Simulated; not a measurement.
# Ni2F4, PBE: a self-consistent calculation at fixed positions

Program: an electronic-structure code (development build), plane waves with its own PAW datasets. The cell is a known structure type with other elements put in, then strained and with its atoms displaced. It was generated, and needn't be a real material.

## Input

Lengths are in Å, energies in eV and positions fractional. Keys for the starting density, mixing and convergence are left out.

```yaml
crystal:
  lattice:
    - [4.566372, 0.024433, -0.014681]
    - [0.024433, 4.540354, -0.001435]
    - [-0.010153, -0.000992, 3.151902]
  atoms:
    - { symbol: Ni, position: [0.000423, 0.001182, 0.968193] }
    - { symbol: Ni, position: [0.530843, 0.488697, 0.527664] }
    - { symbol: F, position: [0.282774, 0.29705, 0.024845] }
    - { symbol: F, position: [0.148453, 0.788445, 0.416478] }
    - { symbol: F, position: [0.655828, 0.692656, 0.058943] }
    - { symbol: F, position: [0.814943, 0.189378, 0.431605] }
kpoints:
  mp_grid: { grid: [4, 4, 6], shift: [0.5, 0.0, 0.0] }
magnetization:
  spin_polarized: false
scf:
  occupations: { method: fermi_dirac }
  lower_state_search: "off"
hamiltonian:
  pseudopotentials: { kind: paw }
  xc: pbe
basis:
  ecutwfc: 420
```

## Result

- Free energy: -14909.7202 eV per cell, -2484.9534 eV per atom (its zero depends on the PAW datasets)
- Energy extrapolated to zero smearing: -14909.6256 eV per cell
- Valence electrons: 64
- k-points at the start of the run: 48
- Spin: not polarised

Electrons near each atom are the smooth valence density's integral over a sphere (radii in Å: Ni 1.38, F 0.96). The spheres may overlap, only waves up to 11 Å⁻¹ are summed, and the values aren't ionic charges.

| Atom | Electrons |
|---|---|
| Ni 1 | 18.06 |
| Ni 2 | 17.81 |
| F 3 | 6.70 |
| F 4 | 6.72 |
| F 5 | 6.73 |
| F 6 | 6.74 |

Long-wave Fourier components of the smooth valence density, as its integral over the cell times exp(-iG·r), in electrons:

| h k l | d, Å | Re | Im |
|---|---|---|---|
| 1 0 0 | 4.566 | 1.74 | 2.69 |
| 0 1 0 | 4.540 | -0.19 | -1.07 |
| 1 1 0 | 3.237 | 30.3 | -1.71 |
| 1 -1 0 | 3.202 | 30.7 | -2.14 |
| 0 0 1 | 3.152 | 0.73 | -2.93 |
| 1 0 -1 | 2.602 | 16.2 | -3.30 |
| 0 1 -1 | 2.590 | 17.2 | 0.62 |
| 0 1 1 | 2.588 | 20.4 | 0.24 |
| 1 0 1 | 2.586 | 16.6 | -4.86 |
| 2 0 0 | 2.283 | 12.1 | -7.87 |
| 0 2 0 | 2.270 | 8.72 | -0.01 |
| 1 1 -1 | 2.264 | -14.0 | -3.29 |
| 1 1 1 | 2.253 | -13.8 | 0.51 |
| 1 -1 -1 | 2.251 | 13.5 | -0.22 |

This state isn't known to be the ground state.
